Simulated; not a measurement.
# Ba2Zn2SSeO2, PBE0: a self-consistent calculation at fixed positions

Program: an electronic-structure code (development build), plane waves with its own PAW datasets. The cell is a crystal's, with a point defect. It was generated, and needn't be a real material.

## Input

Lengths are in Å, energies in eV and positions fractional. Keys for the starting density, mixing and convergence are left out.

```yaml
crystal:
  lattice:
    - [3.967616, -0.06125, 0.028038]
    - [2.083169, -6.586879, 0.09616]
    - [-0.043293, 0.078184, -6.066206]
  atoms:
    - { symbol: Ba, position: [0.369129, 0.223882, 0.75793] }
    - { symbol: Ba, position: [0.618044, 0.803896, 0.242981] }
    - { symbol: Zn, position: [0.11777, 0.810197, 0.756867] }
    - { symbol: Zn, position: [0.9193, 0.176368, 0.238585] }
    - { symbol: S, position: [0.669566, 0.617836, 0.72281] }
    - { symbol: Se, position: [0.305006, 0.387982, 0.231223] }
    - { symbol: O, position: [0.969973, 0.020817, 0.920607] }
    - { symbol: O, position: [0.01712, 0.99629, 0.523309] }
kpoints:
  mp_grid: { grid: [3, 2, 2], shift: [0, 0, 0] }
magnetization:
  spin_polarized: false
scf:
  occupations: { method: fermi_dirac }
hamiltonian:
  pseudopotentials: { kind: paw }
  xc: pbe0
total_charge: -1
basis:
  ecutwfc: 420
```

## Result

The hybrid ran on the mesh above. Its free energy and density were then corrected to a 5×3×3 mesh, by adding the change that a PBE run showed between the two meshes.

- Free energy: -26048.8576 eV per cell, -3256.1072 eV per atom (its zero depends on the PAW datasets)
- Valence electrons: 79
- k-points at the start of the run: 8
- Spin: not polarised

Electrons near each atom are the smooth valence density's integral over a sphere (radii in Å: Ba 1.40, Zn 1.40, S 1.32, Se 1.40, O 0.95). The spheres may overlap, only waves up to 11 Å⁻¹ are summed, and the values aren't ionic charges.

| Atom | Electrons |
|---|---|
| Ba 1 | 7.46 |
| Ba 2 | 7.45 |
| Zn 3 | 12.62 |
| Zn 4 | 11.50 |
| S 5 | 5.50 |
| Se 6 | 15.25 |
| O 7 | 5.82 |
| O 8 | 5.70 |

Long-wave Fourier components of the smooth valence density, as its integral over the cell times exp(-iG·r), in electrons:

| h k l | d, Å | Re | Im |
|---|---|---|---|
| 0 1 0 | 6.552 | 9.14 | -6.61 |
| 0 0 1 | 6.064 | 2.11 | -5.82 |
| 0 1 -1 | 4.507 | 17.2 | -11.1 |
| 0 1 1 | 4.396 | -18.7 | 6.00 |
| 1 1 0 | 3.828 | 12.8 | 7.17 |
| 1 0 0 | 3.764 | 12.4 | -10.2 |
| 0 2 0 | 3.276 | -7.00 | 7.41 |
| 1 1 -1 | 3.268 | -1.13 | -4.84 |
| 1 1 1 | 3.208 | 0.44 | 9.31 |
| 1 0 -1 | 3.207 | -2.09 | -4.71 |
| 1 0 1 | 3.190 | 1.64 | 3.92 |
| 0 0 2 | 3.032 | -30.1 | -1.38 |
| 1 2 0 | 2.982 | 21.0 | -4.58 |
| 0 2 -1 | 2.913 | -5.75 | 0.67 |

This state isn't known to be the ground state.
